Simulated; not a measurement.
# Fe2Ge2Pd6, PBE with spin-orbit coupling: a self-consistent calculation at fixed positions

Program: an electronic-structure code (development build), plane waves with its own PAW datasets. The cell is a known structure type with other elements put in, at an estimated volume. It was generated, and needn't be a real material.

## Input

Lengths are in Å, energies in eV and positions fractional. Keys for the starting density, mixing and convergence are left out.

```yaml
crystal:
  lattice:
    - [5.843454, 0.0, 0.0]
    - [-2.921727, 5.060582, 0.0]
    - [-2.921727, 1.686857, 5.387658]
  atoms:
    - { symbol: Fe, position: [0.35605, 0.64395, 0.06815] }
    - { symbol: Fe, position: [0.64395, 0.35605, 0.93185] }
    - { symbol: Ge, position: [0.14676, 0.85324, 0.44028] }
    - { symbol: Ge, position: [0.85324, 0.14676, 0.55972] }
    - { symbol: Pd, position: [0.56275, 0.77953, 0.73437] }
    - { symbol: Pd, position: [0.22047, 0.04885, 0.73437] }
    - { symbol: Pd, position: [0.95115, 0.43725, 0.73437] }
    - { symbol: Pd, position: [0.43725, 0.22047, 0.26563] }
    - { symbol: Pd, position: [0.77953, 0.95115, 0.26563] }
    - { symbol: Pd, position: [0.04885, 0.56275, 0.26563] }
kpoints:
  mp_grid: { grid: [4, 4, 4], shift: [0.0, 0.0, 0.0] }
magnetization:
  noncollinear: true
  spin_orbit: true
scf:
  occupations: { method: fermi_dirac }
hamiltonian:
  pseudopotentials: { kind: paw_fr }
  xc: pbe
basis:
  ecutwfc: 420
```

## Result

- Free energy: -59393.9583 eV per cell, -5939.3958 eV per atom (its zero depends on the PAW datasets)
- Energy extrapolated to zero smearing: -59393.6818 eV per cell
- Valence electrons: 168
- k-points at the start of the run: 14
- Spin: spinor wavefunctions, with every site's spin moment under 0.01 μB

Electrons near each atom are the smooth valence density's integral over a sphere (radii in Å: Fe 1.40, Ge 1.40, Pd 1.40). The spheres may overlap, only waves up to 11 Å⁻¹ are summed, and the values aren't ionic charges.

| Atom | Electrons |
|---|---|
| Fe 1 | 15.83 |
| Fe 2 | 15.83 |
| Ge 3 | 14.40 |
| Ge 4 | 14.40 |
| Pd 5 | 17.60 |
| Pd 6 | 17.60 |
| Pd 7 | 17.60 |
| Pd 8 | 17.60 |
| Pd 9 | 17.60 |
| Pd 10 | 17.60 |

Long-wave Fourier components of the smooth valence density, as its integral over the cell times exp(-iG·r), in electrons:

| h k l | d, Å | Re | Im |
|---|---|---|---|
| 0 0 1 | 5.388 | -5.92 | 0.00 |
| 0 1 0 | 4.829 | 3.63 | 0.00 |
| 1 -1 -1 | 4.829 | 3.63 | 0.00 |
| 1 0 0 | 4.829 | 3.63 | 0.00 |
| 0 1 1 | 4.289 | -21.5 | 0.00 |
| 1 -1 0 | 4.289 | -21.5 | 0.00 |
| 1 0 -1 | 4.289 | -21.5 | 0.00 |
| 0 1 -1 | 3.158 | -31.2 | 0.00 |
| 1 0 1 | 3.158 | -31.2 | 0.00 |
| 1 -1 -2 | 3.158 | -31.2 | 0.00 |
| 1 1 0 | 2.922 | 8.89 | 0.00 |
| 1 -2 -1 | 2.922 | 8.89 | 0.00 |
| 2 -1 -1 | 2.922 | 8.89 | 0.00 |
| 0 1 2 | 2.724 | -1.16 | 0.00 |

A later search on this cell and these settings reached a state 235 meV per atom lower, so the state above isn't the ground state.
